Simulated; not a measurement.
# InCd, a composed functional: a self-consistent calculation at fixed positions

Program: an electronic-structure code (development build), plane waves with its own PAW datasets. The cell is a known structure type with other elements put in, then strained and with its atoms displaced. It was generated, and needn't be a real material.

## Input

Lengths are in Å, energies in eV and positions fractional. Keys for the starting density, mixing and convergence are left out.

```yaml
crystal:
  lattice:
    - [3.520211, 0.019881, 0.019422]
    - [-1.742888, 3.03514, -0.003742]
    - [-1.730501, 1.013556, 4.332739]
  atoms:
    - { symbol: In, position: [0.589625, 0.473094, 0.531028] }
    - { symbol: Cd, position: [0.093638, 0.024241, 0.029959] }
kpoints:
  mp_grid: { grid: [6, 6, 4], shift: [0.5, 0.5, 0.5] }
magnetization:
  spin_polarized: false
scf:
  occupations: { method: fermi_dirac }
  lower_state_search: "off"
hamiltonian:
  pseudopotentials: { kind: paw }
  xc: { exchange: r2scan, correlation: pbe }
basis:
  ecutwfc: 500
```

## Result

- Free energy: -13879.1385 eV per cell, -6939.5692 eV per atom (its zero depends on the PAW datasets)
- Energy extrapolated to zero smearing: -13879.1192 eV per cell
- Valence electrons: 33
- k-points at the start of the run: 72
- Spin: not polarised

Electrons near each atom are the smooth valence density's integral over a sphere (radii in Å: In 1.40, Cd 1.40). The spheres may overlap, only waves up to 11 Å⁻¹ are summed, and the values aren't ionic charges.

| Atom | Electrons |
|---|---|
| In 1 | 11.45 |
| Cd 2 | 18.76 |

Long-wave Fourier components of the smooth valence density, as its integral over the cell times exp(-iG·r), in electrons:

| h k l | d, Å | Re | Im |
|---|---|---|---|
| 0 0 1 | 4.340 | 6.43 | -1.16 |
| 1 0 0 | 2.989 | 4.79 | -3.43 |
| 0 1 0 | 2.962 | 5.82 | -3.29 |
| 1 -1 -1 | 2.949 | 6.51 | 0.55 |
| 0 1 1 | 2.762 | 18.9 | -4.42 |
| 1 0 -1 | 2.759 | 18.2 | -7.44 |
| 1 -1 0 | 2.757 | 16.7 | -10.0 |
| 1 0 1 | 2.243 | 11.5 | -11.2 |
| 0 1 -1 | 2.220 | 15.5 | 2.31 |
| 1 -1 -2 | 2.211 | 15.4 | -2.44 |
| 0 0 2 | 2.170 | 14.3 | -5.71 |
| 1 -1 1 | 1.983 | 4.60 | -1.60 |
| 0 1 2 | 1.983 | 3.32 | -3.58 |
| 1 0 -2 | 1.973 | 4.30 | -1.11 |

This state isn't known to be the ground state.
